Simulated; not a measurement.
# O8RuW2Li2, a composed functional: a self-consistent calculation at fixed positions

Program: an electronic-structure code (development build), plane waves with its own PAW datasets. The cell is a known structure type with other elements put in, then strained and with its atoms displaced. It was generated, and needn't be a real material.

## Input

Lengths are in Å, energies in eV and positions fractional. Keys for the starting density, mixing and convergence are left out.

```yaml
crystal:
  lattice:
    - [5.007475, -0.00038, -0.008059]
    - [2.466708, 5.175335, -0.018228]
    - [-0.161576, 2.245418, 5.56175]
  atoms:
    - { symbol: O, position: [0.040701, 0.2429, 0.931451] }
    - { symbol: O, position: [0.978797, 0.745446, 0.064089] }
    - { symbol: Ru, position: [0.487626, 0.015953, 0.997203] }
    - { symbol: W, position: [0.753624, 0.543728, 0.679218] }
    - { symbol: W, position: [0.24978, 0.466426, 0.348402] }
    - { symbol: O, position: [0.551204, 0.284063, 0.649557] }
    - { symbol: O, position: [0.444387, 0.724619, 0.340164] }
    - { symbol: O, position: [0.975115, 0.723675, 0.534656] }
    - { symbol: O, position: [0.045424, 0.273948, 0.469242] }
    - { symbol: O, position: [0.475082, 0.756717, 0.79921] }
    - { symbol: O, position: [0.508765, 0.248257, 0.181533] }
    - { symbol: Li, position: [0.985197, 0.065029, 0.253638] }
    - { symbol: Li, position: [0.020575, 0.921199, 0.760722] }
kpoints:
  mp_grid: { grid: [4, 4, 3], shift: [0.5, 0.5, 0.0] }
magnetization:
  spin_polarized: false
scf:
  occupations: { method: fermi_dirac }
  lower_state_search: "off"
hamiltonian:
  pseudopotentials: { kind: paw }
  xc: { exchange: { pbe: 0.39, slater: 0.61 }, correlation: lda }
basis:
  ecutwfc: 420
```

## Result

- Free energy: -31266.5177 eV per cell, -2405.1167 eV per atom (its zero depends on the PAW datasets)
- Energy extrapolated to zero smearing: -31266.4884 eV per cell
- Valence electrons: 98
- k-points at the start of the run: 24
- Spin: not polarised

Electrons near each atom are the smooth valence density's integral over a sphere (radii in Å: O 0.95, Ru 1.40, W 1.40, Li 1.40). The spheres may overlap, only waves up to 11 Å⁻¹ are summed, and the values aren't ionic charges.

| Atom | Electrons |
|---|---|
| O 1 | 5.78 |
| O 2 | 5.73 |
| Ru 3 | 15.09 |
| W 4 | 13.32 |
| W 5 | 13.27 |
| O 6 | 5.70 |
| O 7 | 5.67 |
| O 8 | 5.75 |
| O 9 | 5.76 |
| O 10 | 5.77 |
| O 11 | 5.68 |
| Li 12 | 3.24 |
| Li 13 | 3.49 |

Long-wave Fourier components of the smooth valence density, as its integral over the cell times exp(-iG·r), in electrons:

| h k l | d, Å | Re | Im |
|---|---|---|---|
| 0 0 1 | 5.568 | -0.49 | 1.43 |
| 0 1 0 | 4.804 | -6.39 | -0.41 |
| 0 1 1 | 4.575 | 20.1 | -1.83 |
| 1 1 0 | 4.446 | -12.8 | 0.87 |
| 1 0 0 | 4.433 | -7.45 | -3.03 |
| 1 0 -1 | 3.856 | 6.00 | 0.19 |
| 1 1 1 | 3.754 | 7.66 | -1.44 |
| 1 1 -1 | 3.248 | -24.2 | 0.08 |
| 1 0 1 | 3.178 | -22.6 | 0.45 |
| 0 1 -1 | 3.110 | 23.5 | -0.70 |
| 0 1 2 | 2.926 | 10.6 | -2.87 |
| 1 -1 -1 | 2.813 | -19.4 | -3.25 |
| 0 0 2 | 2.784 | 3.30 | 0.73 |
| 1 2 1 | 2.779 | -21.0 | 2.47 |

This state isn't known to be the ground state.
